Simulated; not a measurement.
# Sc4Fe8, a composed functional: a self-consistent calculation at fixed positions

Program: an electronic-structure code (development build), plane waves with its own PAW datasets. The cell is disordered. It was generated, and needn't be a real material.

## Input

Lengths are in Å, energies in eV and positions fractional. Keys for the starting density, mixing and convergence are left out.

```yaml
crystal:
  lattice:
    - [5.670053, -0.544299, -0.646833]
    - [0.08717, 6.589977, 0.252954]
    - [-0.922855, 0.334409, 5.29764]
  atoms:
    - { symbol: Sc, position: [0.113233, 0.768166, 0.619467] }
    - { symbol: Sc, position: [0.298038, 0.5298, 0.316776] }
    - { symbol: Sc, position: [0.354282, 0.110686, 0.434546] }
    - { symbol: Sc, position: [0.832692, 0.395288, 0.544751] }
    - { symbol: Fe, position: [0.773673, 0.153792, 0.182936] }
    - { symbol: Fe, position: [0.017544, 0.929932, 0.068177] }
    - { symbol: Fe, position: [0.688574, 0.732633, 0.260189] }
    - { symbol: Fe, position: [0.50868, 0.482666, 0.802501] }
    - { symbol: Fe, position: [0.201355, 0.277706, 0.931918] }
    - { symbol: Fe, position: [0.670285, 0.839408, 0.671017] }
    - { symbol: Fe, position: [0.911687, 0.58863, 0.960965] }
    - { symbol: Fe, position: [0.406618, 0.966993, 0.991492] }
kpoints:
  mp_grid: { grid: [4, 3, 4], shift: [0.0, 0.0, 0.0] }
magnetization:
  spin_polarized: false
scf:
  occupations: { method: fermi_dirac }
  lower_state_search: "off"
hamiltonian:
  pseudopotentials: { kind: paw }
  xc: { exchange: r2scan, correlation: pbesol }
basis:
  ecutwfc: 500
```

## Result

- Free energy: -44481.9826 eV per cell, -3706.8319 eV per atom (its zero depends on the PAW datasets)
- Energy extrapolated to zero smearing: -44481.6137 eV per cell
- Valence electrons: 172
- k-points at the start of the run: 26
- Spin: not polarised

Electrons near each atom are the smooth valence density's integral over a sphere (radii in Å: Sc 1.40, Fe 1.40). The spheres may overlap, only waves up to 11 Å⁻¹ are summed, and the values aren't ionic charges.

| Atom | Electrons |
|---|---|
| Sc 1 | 9.76 |
| Sc 2 | 9.76 |
| Sc 3 | 9.63 |
| Sc 4 | 9.72 |
| Fe 5 | 15.48 |
| Fe 6 | 15.89 |
| Fe 7 | 15.76 |
| Fe 8 | 15.71 |
| Fe 9 | 15.68 |
| Fe 10 | 15.66 |
| Fe 11 | 15.96 |
| Fe 12 | 15.80 |

Long-wave Fourier components of the smooth valence density, as the integral over the cell of the density times exp(-iG·r), in electrons:

| h k l | d, Å | Re | Im |
|---|---|---|---|
| 0 1 0 | 6.552 | 4.15 | 15.4 |
| 1 0 0 | 5.483 | -2.52 | 11.4 |
| 0 0 1 | 5.147 | 29.7 | -0.11 |
| 1 0 -1 | 4.421 | 3.99 | -0.93 |
| 1 -1 0 | 4.337 | 17.2 | -5.34 |
| 0 1 1 | 4.206 | 5.30 | -21.8 |
| 1 1 0 | 4.084 | -19.9 | -3.03 |
| 0 1 -1 | 3.905 | 13.1 | 10.5 |
| 1 -1 -1 | 3.877 | -1.87 | -14.4 |
| 1 1 -1 | 3.484 | -10.3 | 6.31 |
| 1 0 1 | 3.317 | 20.2 | -15.0 |
| 0 2 0 | 3.276 | 5.92 | 5.95 |
| 1 1 1 | 2.974 | -1.61 | -9.77 |
| 1 -1 1 | 2.945 | 15.5 | -2.22 |

This state isn't known to be the ground state. Spin polarisation was switched off, and a magnetic state may lie much lower.
